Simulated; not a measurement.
# BaSnAg2Se4, r2SCAN: a self-consistent calculation at fixed positions

Program: an electronic-structure code (development build), plane waves with its own PAW datasets. The cell is a known structure type with other elements put in, at an estimated volume, with no exact symmetry. It was generated, and needn't be a real material.

## Input

Lengths are in Å, energies in eV and positions fractional. Keys for the starting density, mixing and convergence are left out.

```yaml
crystal:
  lattice:
    - [-3.59388063, 4.27698815, 3.57307488]
    - [3.79402091, -4.17357292, 3.65871528]
    - [3.57271073, 4.15498568, -3.45060239]
  atoms:
    - { symbol: Ba, position: [0.048538, 0.039881, 0.003749] }
    - { symbol: Sn, position: [0.443563, 0.011692, 0.548656] }
    - { symbol: Ag, position: [0.26819, 0.530472, 0.744335] }
    - { symbol: Ag, position: [0.775516, 0.533461, 0.2854] }
    - { symbol: Se, position: [0.518189, 0.351598, 0.51638] }
    - { symbol: Se, position: [0.880696, 0.990469, 0.504585] }
    - { symbol: Se, position: [0.571812, 0.987514, 0.835433] }
    - { symbol: Se, position: [0.139263, 0.618059, 0.173109] }
kpoints:
  mp_grid: { grid: [3, 4, 3], shift: [0.0, 0.0, 0.5] }
magnetization:
  spin_polarized: false
scf:
  occupations: { method: fermi_dirac }
  lower_state_search: "off"
hamiltonian:
  pseudopotentials: { kind: paw }
  xc: r2scan
basis:
  ecutwfc: 500
```

## Result

- Free energy: -49124.9805 eV per cell, -6140.6226 eV per atom (its zero depends on the PAW datasets)
- Energy extrapolated to zero smearing: -49124.9801 eV per cell
- Valence electrons: 126
- k-points at the start of the run: 19
- Spin: not polarised

Electrons near each atom are the smooth valence density's integral over a sphere (radii in Å: Ba 1.40, Sn 1.40, Ag 1.40, Se 1.40). The spheres may overlap, only waves up to 11 Å⁻¹ are summed, and the values aren't ionic charges.

| Atom | Electrons |
|---|---|
| Ba 1 | 7.35 |
| Sn 2 | 13.02 |
| Ag 3 | 17.91 |
| Ag 4 | 18.05 |
| Se 5 | 15.32 |
| Se 6 | 15.07 |
| Se 7 | 15.73 |
| Se 8 | 15.16 |

Long-wave Fourier components of the smooth valence density, as the integral over the cell of the density times exp(-iG·r), in electrons:

| h k l | d, Å | Re | Im |
|---|---|---|---|
| 1 0 0 | 5.564 | -10.7 | 0.48 |
| 1 -1 0 | 5.560 | -12.2 | 0.73 |
| 0 0 1 | 5.526 | -22.9 | 5.08 |
| 0 1 -1 | 5.407 | -12.6 | -9.90 |
| 0 1 0 | 5.304 | -5.21 | 4.25 |
| 1 0 -1 | 5.015 | -1.08 | 13.1 |
| 1 -1 1 | 4.215 | -46.2 | 11.5 |
| 1 -1 -1 | 3.679 | 16.0 | 14.7 |
| 1 1 -1 | 3.611 | 11.0 | -4.70 |
| 1 0 1 | 3.327 | 26.9 | -34.4 |
| 1 -2 1 | 3.273 | 22.9 | -19.8 |
| 2 -1 0 | 3.266 | 33.9 | 24.9 |
| 0 1 -2 | 3.188 | 36.8 | -27.4 |
| 0 1 1 | 3.126 | 3.42 | 30.0 |

This state isn't known to be the ground state.
